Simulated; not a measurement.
# Fe2O4H2, r2SCAN: a self-consistent calculation at fixed positions

Program: an electronic-structure code (development build), plane waves with its own PAW datasets. The cell is a known structure type with other elements put in, at an estimated volume. It was generated, and needn't be a real material.

## Input

Lengths are in Å, energies in eV and positions fractional. Keys for the starting density, mixing and convergence are left out.

```yaml
crystal:
  lattice:
    - [4.99608239, 0.0, 0.0]
    - [0.0, 4.48503892, 0.0]
    - [0.0, 0.0, 3.02982999]
  atoms:
    - { symbol: Fe, position: [0.0, 0.29, 0.0], spin: 4.0 }
    - { symbol: Fe, position: [0.5, 0.71, 0.5], spin: -4.0 }
    - { symbol: O, position: [0.35, 0.475, 0.0] }
    - { symbol: O, position: [0.85, 0.525, 0.5] }
    - { symbol: O, position: [0.648, 0.007, 0.0] }
    - { symbol: O, position: [0.148, 0.993, 0.5] }
    - { symbol: H, position: [0.529, 0.22, 0.0] }
    - { symbol: H, position: [0.029, 0.78, 0.5] }
kpoints:
  mp_grid: { grid: [4, 4, 6], shift: [0.0, 0.5, 0.5] }
magnetization:
  spin_polarized: true
scf:
  occupations: { method: gaussian, width: 0.0509 }
hamiltonian:
  pseudopotentials: { kind: paw }
  xc: r2scan
basis:
  ecutwfc: 500
```

## Result

- Free energy: -11278.5290 eV per cell, -1409.8161 eV per atom (its zero depends on the PAW datasets)
- Energy extrapolated to zero smearing: -11278.5290 eV per cell
- Valence electrons: 58
- k-points at the start of the run: 24
- Spin: collinear
- Total spin moment of the cell: about 0.0 μB

Electrons near each atom are the smooth valence density's integral over a sphere (radii in Å: Fe 1.40, O 0.95, H 0.66). The spheres may overlap, only waves up to 11 Å⁻¹ are summed, and the values aren't ionic charges. The spin moments are the program's own, from other spheres that don't overlap.

| Atom | Electrons | Spin moment, μB |
|---|---|---|
| Fe 1 | 15.60 | 3.79 |
| Fe 2 | 15.60 | -3.79 |
| O 3 | 5.77 | -0.08 |
| O 4 | 5.77 | 0.08 |
| O 5 | 5.77 | -0.05 |
| O 6 | 5.77 | 0.05 |
| H 7 | 0.79 | 0.00 |
| H 8 | 0.79 | 0.00 |

Long-wave Fourier components of the smooth valence density, as its integral over the cell times exp(-iG·r), in electrons:

| h k l | d, Å | Re | Im |
|---|---|---|---|
| 0 1 0 | 4.485 | -6.09 | 0.00 |
| 1 1 0 | 3.337 | -0.66 | -20.6 |
| 1 -1 0 | 3.337 | 0.66 | 20.6 |
| 1 0 1 | 2.591 | 10.0 | 0.04 |
| 1 0 -1 | 2.591 | 10.0 | 0.04 |
| 0 1 1 | 2.511 | 0.00 | -21.8 |
| 0 1 -1 | 2.511 | 0.00 | -21.8 |
| 2 0 0 | 2.498 | 16.1 | -0.33 |
| 1 1 1 | 2.243 | -4.84 | 11.3 |
| 1 1 -1 | 2.243 | -4.84 | 11.3 |
| 1 -1 1 | 2.243 | -4.84 | 11.3 |
| 1 -1 -1 | 2.243 | -4.84 | 11.3 |
| 0 2 0 | 2.243 | -3.13 | 0.00 |
| 2 1 0 | 2.182 | -4.23 | -12.9 |

This state isn't known to be the ground state.
